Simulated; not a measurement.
# KF3Co, r2SCAN0: a self-consistent calculation at fixed positions

Program: an electronic-structure code (development build), plane waves with its own PAW datasets. The cell is strained, with displaced atoms. It was generated, and needn't be a real material.

## Input

Lengths are in Å, energies in eV and positions fractional. Keys for the starting density, mixing and convergence are left out.

```yaml
crystal:
  lattice:
    - [4.060248, -0.00857, -0.016756]
    - [-0.00857, 4.066857, -0.015055]
    - [-0.016756, -0.015055, 4.051865]
  atoms:
    - { symbol: K, position: [0.015324, 0.970173, 0.997355] }
    - { symbol: F, position: [0.992907, 0.500317, 0.498552] }
    - { symbol: F, position: [0.506227, 0.997138, 0.492122] }
    - { symbol: F, position: [0.48912, 0.503507, 0.99183] }
    - { symbol: Co, position: [0.498642, 0.479237, 0.501616], spin: 3.0 }
kpoints:
  mp_grid: { grid: [3, 3, 3], shift: [0, 0, 0] }
magnetization:
  spin_polarized: true
scf:
  occupations: { method: gaussian, width: 0.0181 }
hamiltonian:
  pseudopotentials: { kind: paw }
  xc: r2scan0
basis:
  ecutwfc: 500
```

## Result

The hybrid ran on the mesh above. Its free energy and density were then corrected to a 5×5×5 mesh, by adding the change that an r2SCAN run showed between the two meshes.

- Free energy: -9105.1864 eV per cell, -1821.0373 eV per atom (its zero depends on the PAW datasets)
- Valence electrons: 47
- k-points at the start of the run: 14
- Spin: collinear
- Total spin moment of the cell: about 3.0 μB

Electrons near each atom are the smooth valence density's integral over a sphere (radii in Å: K 1.40, F 0.96, Co 1.39). The spheres may overlap, only waves up to 11 Å⁻¹ are summed, and the values aren't ionic charges. The spin moments are the program's own, from other spheres that don't overlap.

| Atom | Electrons | Spin moment, μB |
|---|---|---|
| K 1 | 7.84 | 0.00 |
| F 2 | 6.80 | 0.05 |
| F 3 | 6.80 | 0.05 |
| F 4 | 6.79 | 0.05 |
| Co 5 | 16.44 | 2.65 |

Long-wave Fourier components of the smooth valence density, as its integral over the cell times exp(-iG·r), in electrons:

| h k l | d, Å | Re | Im |
|---|---|---|---|
| 0 1 0 | 4.067 | -13.9 | -0.37 |
| 1 0 0 | 4.060 | -13.9 | -0.63 |
| 0 0 1 | 4.052 | -13.9 | 0.20 |
| 0 1 -1 | 2.881 | 11.4 | 3.06 |
| 1 0 -1 | 2.880 | 11.5 | -1.09 |
| 1 -1 0 | 2.879 | 11.3 | -2.30 |
| 1 1 0 | 2.867 | 11.4 | 2.26 |
| 0 1 1 | 2.860 | 11.3 | 1.95 |
| 1 0 1 | 2.856 | 11.6 | -1.29 |
| 1 1 -1 | 2.353 | 7.21 | -1.54 |
| 1 -1 -1 | 2.348 | 6.95 | -0.05 |
| 1 -1 1 | 2.346 | 6.95 | 1.33 |
| 1 1 1 | 2.328 | 7.03 | -0.15 |
| 0 2 0 | 2.033 | 24.5 | 3.58 |

This state isn't known to be the ground state. A hybrid can settle in a wrong state on a partly filled d or f shell, so these values are doubtful.
